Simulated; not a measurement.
# Pt3Mn9, RPBE: a self-consistent calculation at fixed positions

Program: an electronic-structure code (development build), plane waves with its own PAW datasets. The cell is a slab in vacuum. It was generated, and needn't be a real material.

## Input

Lengths are in Å, energies in eV and positions fractional. Keys for the starting density, mixing and convergence are left out.

```yaml
crystal:
  lattice:
    - [3.759199, 0.0, 0.0]
    - [-0.01926, -3.749585, 0.0]
    - [0.0, 0.0, 26.47917852]
  atoms:
    - { symbol: Pt, position: [0.024132, 0.033345, 0.39351451] }
    - { symbol: Pt, position: [0.975201, 0.025788, 0.52644159] }
    - { symbol: Pt, position: [0.001763, 0.973299, 0.67899306] }
    - { symbol: Mn, position: [0.49013, 0.460418, 0.38751314] }
    - { symbol: Mn, position: [0.52365, 0.487514, 0.53054869] }
    - { symbol: Mn, position: [0.501015, 0.532988, 0.67204645] }
    - { symbol: Mn, position: [0.455213, 0.956526, 0.32129705] }
    - { symbol: Mn, position: [0.48404, 0.01003, 0.46015914] }
    - { symbol: Mn, position: [0.450519, 0.028321, 0.60566824] }
    - { symbol: Mn, position: [0.017319, 0.471489, 0.32100694] }
    - { symbol: Mn, position: [0.008976, 0.531415, 0.4658211] }
    - { symbol: Mn, position: [0.98609, 0.483471, 0.60373225] }
kpoints:
  mp_grid: { grid: [5, 5, 1], shift: [0.0, 0.5, 0.0] }
magnetization:
  spin_polarized: false
scf:
  occupations: { method: gaussian, width: 0.0378 }
  lower_state_search: "off"
hamiltonian:
  pseudopotentials: { kind: paw }
  xc: rpbe
efield:
  axis: 3
  dipole_correction: true
basis:
  ecutwfc: 420
```

## Result

- Free energy: -72734.6276 eV per cell, -6061.2190 eV per atom (its zero depends on the PAW datasets)
- Energy extrapolated to zero smearing: -72734.6179 eV per cell
- Valence electrons: 189
- k-points at the start of the run: 13
- Spin: not polarised

Electrons near each atom are the smooth valence density's integral over a sphere (radii in Å: Pt 1.40, Mn 1.40). The spheres may overlap, only waves up to 11 Å⁻¹ are summed, and the values aren't ionic charges.

| Atom | Electrons |
|---|---|
| Pt 1 | 17.26 |
| Pt 2 | 17.26 |
| Pt 3 | 16.94 |
| Mn 4 | 14.82 |
| Mn 5 | 14.78 |
| Mn 6 | 14.48 |
| Mn 7 | 14.43 |
| Mn 8 | 14.86 |
| Mn 9 | 14.61 |
| Mn 10 | 14.43 |
| Mn 11 | 14.88 |
| Mn 12 | 14.60 |

Long-wave Fourier components of the smooth valence density, as the integral over the cell of the density times exp(-iG·r), in electrons:

| h k l | d, Å | Re | Im |
|---|---|---|---|
| 0 0 1 | 26.479 | -138 | -1.22 |
| 0 0 2 | 13.240 | 32.6 | 2.15 |
| 0 0 3 | 8.826 | 35.5 | -2.54 |
| 0 0 4 | 6.620 | -27.1 | 2.17 |
| 0 0 5 | 5.296 | -16.1 | -1.05 |
| 0 0 6 | 4.413 | 32.4 | -0.45 |
| 0 0 7 | 3.783 | -9.50 | 1.67 |
| 1 0 0 | 3.759 | 4.32 | -8.02 |
| 0 1 0 | 3.750 | 3.34 | -4.70 |
| 1 0 1 | 3.722 | -8.22 | 5.37 |
| 1 0 -1 | 3.722 | 2.21 | 3.03 |
| 0 1 1 | 3.712 | -5.91 | 6.43 |
| 0 1 -1 | 3.712 | 1.65 | 5.14 |
| 1 0 2 | 3.616 | 6.87 | 3.39 |

This state isn't known to be the ground state. Spin polarisation was switched off, and a magnetic state may lie much lower.
